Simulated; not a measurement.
# Ni2Na2O4, r2SCAN: a self-consistent calculation at fixed positions

Program: an electronic-structure code (development build), plane waves with its own PAW datasets. The cell is a known structure type with other elements put in, at an estimated volume. It was generated, and needn't be a real material.

## Input

Lengths are in Å, energies in eV and positions fractional. Keys for the starting density, mixing and convergence are left out.

```yaml
crystal:
  lattice:
    - [0.0, 5.169442, 0.0]
    - [2.98458, 0.0, 0.0]
    - [0.0, -1.723144, 5.436031]
  atoms:
    - { symbol: Ni, position: [0.0, 0.5, 0.5], spin: 2.0 }
    - { symbol: Ni, position: [0.5, 0.0, 0.5], spin: 2.0 }
    - { symbol: Na, position: [0.0, 0.0, 0.0] }
    - { symbol: Na, position: [0.5, 0.5, 0.0] }
    - { symbol: O, position: [0.235, 0.0, 0.705] }
    - { symbol: O, position: [0.735, 0.5, 0.705] }
    - { symbol: O, position: [0.265, 0.5, 0.295] }
    - { symbol: O, position: [0.765, 0.0, 0.295] }
kpoints:
  mp_grid: { grid: [4, 6, 4], shift: [0.5, 0.5, 0.5] }
magnetization:
  spin_polarized: true
scf:
  occupations: { method: fermi_dirac }
hamiltonian:
  pseudopotentials: { kind: paw }
  xc: r2scan
basis:
  ecutwfc: 500
```

## Result

- Free energy: -16942.3591 eV per cell, -2117.7949 eV per atom (its zero depends on the PAW datasets)
- Energy extrapolated to zero smearing: -16942.2901 eV per cell
- Valence electrons: 78
- k-points at the start of the run: 24
- Spin: collinear
- Total spin moment of the cell: about 2.0 μB

Electrons near each atom are the smooth valence density's integral over a sphere (radii in Å: Ni 1.38, Na 1.40, O 0.95). The spheres may overlap, only waves up to 11 Å⁻¹ are summed, and the values aren't ionic charges. The spin moments are the program's own, from other spheres that don't overlap.

| Atom | Electrons | Spin moment, μB |
|---|---|---|
| Ni 1 | 17.75 | 1.04 |
| Ni 2 | 17.75 | 1.04 |
| Na 3 | 8.50 | 0.01 |
| Na 4 | 8.50 | 0.01 |
| O 5 | 5.62 | -0.04 |
| O 6 | 5.62 | -0.04 |
| O 7 | 5.62 | -0.04 |
| O 8 | 5.62 | -0.04 |

Long-wave Fourier components of the smooth valence density, as its integral over the cell times exp(-iG·r), in electrons:

| h k l | d, Å | Re | Im |
|---|---|---|---|
| 0 0 1 | 5.436 | -22.6 | 0.00 |
| 0 0 2 | 2.718 | 24.1 | 0.00 |
| 1 1 0 | 2.553 | -10.8 | 0.00 |
| 1 -1 0 | 2.553 | -10.8 | 0.00 |
| 2 0 -1 | 2.553 | -10.8 | 0.00 |
| 1 1 -1 | 2.464 | 21.3 | 0.00 |
| 1 -1 -1 | 2.464 | 21.3 | 0.00 |
| 2 0 0 | 2.464 | 21.3 | 0.00 |
| 1 1 1 | 2.183 | 46.2 | 0.00 |
| 1 -1 1 | 2.183 | 46.2 | 0.00 |
| 2 0 -2 | 2.183 | 46.2 | 0.00 |
| 2 0 1 | 2.026 | -4.90 | 0.00 |
| 1 1 -2 | 2.026 | -4.90 | 0.00 |
| 1 -1 -2 | 2.026 | -4.90 | 0.00 |

This state isn't known to be the ground state.
